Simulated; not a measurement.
# Yb4Ge4Mn3, PBE: a self-consistent calculation at fixed positions

Program: an electronic-structure code (development build), plane waves with its own PAW datasets. The cell is a crystal's, with a point defect. It was generated, and needn't be a real material.

## Input

Lengths are in Å, energies in eV and positions fractional. Keys for the starting density, mixing and convergence are left out.

```yaml
crystal:
  lattice:
    - [7.311011, 0.02467, -0.059258]
    - [0.014586, 4.210241, 0.129526]
    - [-0.065359, 0.241624, 7.905048]
  atoms:
    - { symbol: Yb, position: [0.027172, 0.298211, 0.676143] }
    - { symbol: Yb, position: [0.511855, 0.801907, 0.151968] }
    - { symbol: Yb, position: [0.53078, 0.286902, 0.803528] }
    - { symbol: Yb, position: [0.03108, 0.723133, 0.277595] }
    - { symbol: Ge, position: [0.25974, 0.212799, 0.399344] }
    - { symbol: Ge, position: [0.243732, 0.763664, 0.881625] }
    - { symbol: Ge, position: [0.768471, 0.282693, 0.170834] }
    - { symbol: Ge, position: [0.72986, 0.712526, 0.61182] }
    - { symbol: Mn, position: [0.152789, 0.133638, 0.06886] }
    - { symbol: Mn, position: [0.663763, 0.264992, 0.482516] }
    - { symbol: Mn, position: [0.861955, 0.772725, 0.91482] }
kpoints:
  mp_grid: { grid: [3, 4, 3], shift: [0.0, 0.0, 0.0] }
magnetization:
  spin_polarized: false
scf:
  occupations: { method: fermi_dirac }
  lower_state_search: "off"
hamiltonian:
  pseudopotentials: { kind: paw }
  xc: pbe
basis:
  ecutwfc: 420
```

## Result

- Free energy: -84054.9747 eV per cell, -7641.3613 eV per atom (its zero depends on the PAW datasets)
- Energy extrapolated to zero smearing: -84054.5460 eV per cell
- Valence electrons: 197
- k-points at the start of the run: 19
- Spin: not polarised

Electrons near each atom are the smooth valence density's integral over a sphere (radii in Å: Yb 1.40, Ge 1.40, Mn 1.40). The spheres may overlap, only waves up to 11 Å⁻¹ are summed, and the values aren't ionic charges.

| Atom | Electrons |
|---|---|
| Yb 1 | 22.06 |
| Yb 2 | 22.05 |
| Yb 3 | 22.09 |
| Yb 4 | 22.17 |
| Ge 5 | 12.86 |
| Ge 6 | 13.06 |
| Ge 7 | 12.97 |
| Ge 8 | 13.23 |
| Mn 9 | 14.46 |
| Mn 10 | 14.51 |
| Mn 11 | 14.17 |

Long-wave Fourier components of the smooth valence density, as its integral over the cell times exp(-iG·r), in electrons:

| h k l | d, Å | Re | Im |
|---|---|---|---|
| 0 0 1 | 7.893 | 12.7 | -1.39 |
| 1 0 0 | 7.310 | 9.18 | 8.89 |
| 1 0 -1 | 5.409 | 0.36 | -6.86 |
| 1 0 1 | 5.319 | -15.5 | -14.2 |
| 0 1 0 | 4.204 | 0.20 | -8.88 |
| 0 0 2 | 3.946 | -24.6 | -9.40 |
| 0 1 1 | 3.809 | 38.6 | 12.4 |
| 1 1 0 | 3.656 | -6.86 | -5.49 |
| 2 0 0 | 3.655 | 15.2 | -32.0 |
| 1 -1 0 | 3.633 | -1.16 | -20.6 |
| 0 1 -1 | 3.620 | -9.64 | 39.0 |
| 1 0 -2 | 3.497 | -27.2 | 3.38 |
| 1 0 2 | 3.449 | 14.1 | -0.40 |
| 1 -1 -1 | 3.380 | -0.75 | -11.2 |

This state isn't known to be the ground state.
